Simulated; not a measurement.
# Ti2GdSi2, PBE: a self-consistent calculation at fixed positions

Program: an electronic-structure code (development build), plane waves with its own PAW datasets. The cell is a crystal's, with a point defect. It was generated, and needn't be a real material.

## Input

Lengths are in Å, energies in eV and positions fractional. Keys for the starting density, mixing and convergence are left out.

```yaml
crystal:
  lattice:
    - [3.970054, -0.050302, -0.00272]
    - [-0.050302, 4.022563, 0.018616]
    - [-0.005136, 0.035151, 7.676912]
  atoms:
    - { symbol: Ti, position: [0.756113, 0.269077, 0.012317] }
    - { symbol: Ti, position: [0.207192, 0.753589, 0.972697] }
    - { symbol: Gd, position: [0.729313, 0.785668, 0.343568] }
    - { symbol: Si, position: [0.220645, 0.254761, 0.241387] }
    - { symbol: Si, position: [0.727774, 0.747553, 0.756944] }
kpoints:
  mp_grid: { grid: [5, 5, 3], shift: [0.0, 0.0, 0.0] }
magnetization:
  spin_polarized: false
scf:
  occupations: { method: fermi_dirac }
  lower_state_search: "off"
hamiltonian:
  pseudopotentials: { kind: paw }
  xc: pbe
basis:
  ecutwfc: 420
```

## Result

- Free energy: -15596.3444 eV per cell, -3119.2689 eV per atom (its zero depends on the PAW datasets)
- Energy extrapolated to zero smearing: -15595.8542 eV per cell
- Valence electrons: 50
- k-points at the start of the run: 38
- Spin: not polarised

Electrons near each atom are the smooth valence density's integral over a sphere (radii in Å: Ti 1.40, Gd 1.40, Si 1.40). The spheres may overlap, only waves up to 11 Å⁻¹ are summed, and the values aren't ionic charges.

| Atom | Electrons |
|---|---|
| Ti 1 | 10.91 |
| Ti 2 | 10.90 |
| Gd 3 | 15.87 |
| Si 4 | 3.44 |
| Si 5 | 3.15 |

Long-wave Fourier components of the smooth valence density, as its integral over the cell times exp(-iG·r), in electrons:

| h k l | d, Å | Re | Im |
|---|---|---|---|
| 0 0 1 | 7.677 | 13.1 | -12.5 |
| 0 1 0 | 4.021 | 1.92 | 12.6 |
| 1 0 0 | 3.969 | 1.18 | 12.9 |
| 0 0 2 | 3.838 | 7.84 | 13.0 |
| 0 1 1 | 3.576 | 2.08 | -8.57 |
| 0 1 -1 | 3.549 | -6.71 | -4.29 |
| 1 0 -1 | 3.527 | -5.33 | -7.17 |
| 1 0 1 | 3.524 | 12.1 | -4.94 |
| 1 -1 0 | 2.861 | -2.24 | 1.25 |
| 1 1 0 | 2.790 | 1.75 | 1.24 |
| 0 1 2 | 2.789 | -14.0 | -1.67 |
| 0 1 -2 | 2.764 | 10.9 | -6.01 |
| 1 0 -2 | 2.761 | 8.37 | -2.50 |
| 1 0 2 | 2.758 | -3.57 | -3.80 |

This state isn't known to be the ground state.
